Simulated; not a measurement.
# Bi2Na6, r2SCAN: a self-consistent calculation at fixed positions

Program: an electronic-structure code (development build), plane waves with its own PAW datasets. The cell is a known structure type with other elements put in, at an estimated volume, with no exact symmetry. It was generated, and needn't be a real material.

## Input

Lengths are in Å, energies in eV and positions fractional. Keys for the starting density, mixing and convergence are left out.

```yaml
crystal:
  lattice:
    - [5.39214829, -0.09628156, -0.06432524]
    - [-2.77945674, 4.81819521, 0.00648866]
    - [-0.11399793, -0.05253913, 9.98442654]
  atoms:
    - { symbol: Bi, position: [0.335757, 0.626094, 0.243358] }
    - { symbol: Bi, position: [0.704339, 0.358721, 0.758142] }
    - { symbol: Na, position: [0.002884, 0.020449, 0.276722] }
    - { symbol: Na, position: [0.018178, 0.018752, 0.725828] }
    - { symbol: Na, position: [0.296874, 0.659648, 0.585686] }
    - { symbol: Na, position: [0.661433, 0.347498, 0.100885] }
    - { symbol: Na, position: [0.375979, 0.682272, 0.929763] }
    - { symbol: Na, position: [0.690325, 0.369429, 0.431474] }
kpoints:
  mp_grid: { grid: [4, 4, 2], shift: [0.5, 0.0, 0.5] }
magnetization:
  spin_polarized: false
scf:
  occupations: { method: fermi_dirac, width: 0.0185 }
  lower_state_search: "off"
hamiltonian:
  pseudopotentials: { kind: paw }
  xc: r2scan
basis:
  ecutwfc: 500
```

## Result

- Free energy: -33757.5653 eV per cell, -4219.6957 eV per atom (its zero depends on the PAW datasets)
- Energy extrapolated to zero smearing: -33757.5653 eV per cell
- Valence electrons: 84
- k-points at the start of the run: 16
- Spin: not polarised

Electrons near each atom are the smooth valence density's integral over a sphere (radii in Å: Bi 1.40, Na 1.40). The spheres may overlap, only waves up to 11 Å⁻¹ are summed, and the values aren't ionic charges.

| Atom | Electrons |
|---|---|
| Bi 1 | 12.95 |
| Bi 2 | 12.93 |
| Na 3 | 8.29 |
| Na 4 | 8.27 |
| Na 5 | 8.21 |
| Na 6 | 8.21 |
| Na 7 | 8.20 |
| Na 8 | 8.21 |

Long-wave Fourier components of the smooth valence density, as the integral over the cell of the density times exp(-iG·r), in electrons:

| h k l | d, Å | Re | Im |
|---|---|---|---|
| 0 0 1 | 9.982 | -1.91 | -0.57 |
| 0 0 2 | 4.991 | -22.5 | -1.92 |
| 0 1 0 | 4.768 | -17.2 | -1.06 |
| 1 -1 0 | 4.764 | -8.13 | 1.59 |
| 1 0 0 | 4.622 | -8.34 | 1.05 |
| 1 -1 -1 | 4.325 | -7.91 | 5.79 |
| 0 1 -1 | 4.321 | -5.24 | -1.14 |
| 0 1 1 | 4.283 | 2.84 | 3.08 |
| 1 -1 1 | 4.274 | 7.05 | -1.98 |
| 1 0 -1 | 4.236 | -0.02 | -2.10 |
| 1 0 1 | 4.153 | -12.4 | 2.98 |
| 1 -1 -2 | 3.473 | -11.9 | -3.75 |
| 0 1 -2 | 3.467 | -9.04 | 2.53 |
| 1 0 -2 | 3.435 | -9.90 | -0.16 |

This state isn't known to be the ground state.
